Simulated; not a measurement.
# Hf2Br8, PBE: a self-consistent calculation at fixed positions

Program: an electronic-structure code (development build), plane waves with its own PAW datasets. The cell is a known structure type with other elements put in, at an estimated volume, with no exact symmetry. It was generated, and needn't be a real material.

## Input

Lengths are in Å, energies in eV and positions fractional. Keys for the starting density, mixing and convergence are left out.

```yaml
crystal:
  lattice:
    - [6.65058303, 0.02619523, -0.05585326]
    - [0.03054201, 7.80207981, -0.02161931]
    - [-2.17886992, -0.02555324, 6.38097127]
  atoms:
    - { symbol: Hf, position: [0.470465, 0.341539, 0.238938], spin: 1.0 }
    - { symbol: Hf, position: [0.521511, 0.692306, 0.748531] }
    - { symbol: Br, position: [0.228599, 0.581641, 0.992004] }
    - { symbol: Br, position: [0.725651, 0.624453, 0.498638] }
    - { symbol: Br, position: [0.718494, 0.422785, 0.984068] }
    - { symbol: Br, position: [0.270746, 0.382106, 0.515935] }
    - { symbol: Br, position: [0.224851, 0.132141, 0.051795] }
    - { symbol: Br, position: [0.780865, 0.116554, 0.499944] }
    - { symbol: Br, position: [0.780915, 0.844193, 0.978647] }
    - { symbol: Br, position: [0.22894, 0.852573, 0.505683] }
kpoints:
  mp_grid: { grid: [3, 3, 3], shift: [0.5, 0.5, 0.5] }
magnetization:
  spin_polarized: true
scf:
  occupations: { method: fermi_dirac, width: 0.0754 }
hamiltonian:
  pseudopotentials: { kind: paw }
  xc: pbe
basis:
  ecutwfc: 420
total_charge: 1.0
```

## Result

- Free energy: -53723.7725 eV per cell, -5372.3773 eV per atom (its zero depends on the PAW datasets)
- Energy extrapolated to zero smearing: -53723.6898 eV per cell
- Valence electrons: 107
- k-points at the start of the run: 14
- Spin: collinear
- Total spin moment of the cell: about -0.5 μB

Electrons near each atom are the smooth valence density's integral over a sphere (radii in Å: Hf 1.40, Br 1.40). The spheres may overlap, only waves up to 11 Å⁻¹ are summed, and the values aren't ionic charges. The spin moments are the program's own, from other spheres that don't overlap.

| Atom | Electrons | Spin moment, μB |
|---|---|---|
| Hf 1 | 23.77 | 0.01 |
| Hf 2 | 24.09 | 0.00 |
| Br 3 | 6.03 | -0.01 |
| Br 4 | 6.07 | -0.02 |
| Br 5 | 6.06 | -0.02 |
| Br 6 | 6.01 | -0.04 |
| Br 7 | 6.12 | -0.02 |
| Br 8 | 5.88 | -0.20 |
| Br 9 | 6.26 | -0.01 |
| Br 10 | 6.08 | -0.03 |

Long-wave Fourier components of the smooth valence density, as its integral over the cell times exp(-iG·r), in electrons:

| h k l | d, Å | Re | Im |
|---|---|---|---|
| 0 1 0 | 7.802 | -25.4 | 4.00 |
| 0 0 1 | 6.362 | 0.98 | 0.63 |
| 1 0 0 | 6.276 | -43.7 | -1.37 |
| 1 0 -1 | 5.463 | 9.00 | 0.38 |
| 0 1 -1 | 4.944 | 36.7 | -4.01 |
| 0 1 1 | 4.918 | -42.8 | 0.90 |
| 1 1 0 | 4.904 | 13.9 | -0.12 |
| 1 -1 0 | 4.877 | 31.2 | 2.85 |
| 1 1 -1 | 4.495 | -41.4 | 3.97 |
| 1 -1 -1 | 4.455 | 37.7 | 1.57 |
| 0 2 0 | 3.901 | -20.9 | 4.29 |
| 1 0 1 | 3.873 | -8.13 | -0.53 |
| 1 1 1 | 3.469 | 31.7 | -0.83 |
| 1 -1 1 | 3.469 | -28.0 | -7.35 |

This state isn't known to be the ground state.
